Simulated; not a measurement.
# Nb2O6Ag2, a composed functional: a self-consistent calculation at fixed positions

Program: an electronic-structure code (development build), plane waves with its own PAW datasets. The cell is a known structure type with other elements put in, at an estimated volume. It was generated, and needn't be a real material.

## Input

Lengths are in Å, energies in eV and positions fractional. Keys for the starting density, mixing and convergence are left out.

```yaml
crystal:
  lattice:
    - [5.54760609, 0.0, 0.0]
    - [-2.77380254, 4.80437199, 0.0]
    - [0.0, -3.20291197, 4.58810183]
  atoms:
    - { symbol: Nb, position: [0.0, 0.0, 0.0] }
    - { symbol: Nb, position: [0.5, 0.0, 0.5] }
    - { symbol: O, position: [0.8108, 0.5117, 0.753] }
    - { symbol: O, position: [0.2413, 0.0521, 0.753] }
    - { symbol: O, position: [0.7009, 0.9422, 0.753] }
    - { symbol: O, position: [0.7413, 0.9422, 0.253] }
    - { symbol: O, position: [0.2009, 0.5117, 0.253] }
    - { symbol: O, position: [0.3108, 0.0521, 0.253] }
    - { symbol: Ag, position: [0.2492, 0.4984, 0.7476] }
    - { symbol: Ag, position: [0.7492, 0.4984, 0.2476] }
kpoints:
  mp_grid: { grid: [4, 5, 4], shift: [0.0, 0.0, 0.5] }
magnetization:
  spin_polarized: false
scf:
  occupations: { method: fermi_dirac, width: 0.0448 }
  lower_state_search: "off"
hamiltonian:
  pseudopotentials: { kind: paw }
  xc: { exchange: r2scan, correlation: pbe }
basis:
  ecutwfc: 500
```

## Result

- Free energy: -27750.3171 eV per cell, -2775.0317 eV per atom (its zero depends on the PAW datasets)
- Energy extrapolated to zero smearing: -27750.3171 eV per cell
- Valence electrons: 100
- k-points at the start of the run: 40
- Spin: not polarised

Electrons near each atom are the smooth valence density's integral over a sphere (radii in Å: Nb 1.40, O 0.95, Ag 1.40). The spheres may overlap, only waves up to 11 Å⁻¹ are summed, and the values aren't ionic charges.

| Atom | Electrons |
|---|---|
| Nb 1 | 11.88 |
| Nb 2 | 11.88 |
| O 3 | 5.79 |
| O 4 | 5.79 |
| O 5 | 5.79 |
| O 6 | 5.79 |
| O 7 | 5.79 |
| O 8 | 5.79 |
| Ag 9 | 17.84 |
| Ag 10 | 17.84 |

Long-wave Fourier components of the smooth valence density, as the integral over the cell of the density times exp(-iG·r), in electrons:

| h k l | d, Å | Re | Im |
|---|---|---|---|
| 1 0 -1 | 3.939 | -3.87 | -0.83 |
| 1 -1 1 | 3.939 | -3.87 | 0.83 |
| 0 1 0 | 3.939 | -3.87 | 0.83 |
| 0 1 -2 | 2.797 | 28.6 | -1.75 |
| 1 0 1 | 2.797 | 28.6 | 1.75 |
| 1 -1 -1 | 2.797 | 28.6 | -1.75 |
| 1 1 -1 | 2.774 | 26.5 | 0.00 |
| 1 -2 1 | 2.774 | 26.5 | 0.00 |
| 2 -1 0 | 2.774 | 26.5 | 0.00 |
| 1 1 0 | 2.374 | -9.78 | 0.20 |
| 1 1 -2 | 2.374 | 9.78 | 0.20 |
| 1 -2 2 | 2.374 | -9.78 | 0.20 |
| 2 -1 -1 | 2.374 | -9.78 | -0.20 |
| 1 -2 0 | 2.374 | 9.78 | 0.20 |

This state isn't known to be the ground state.
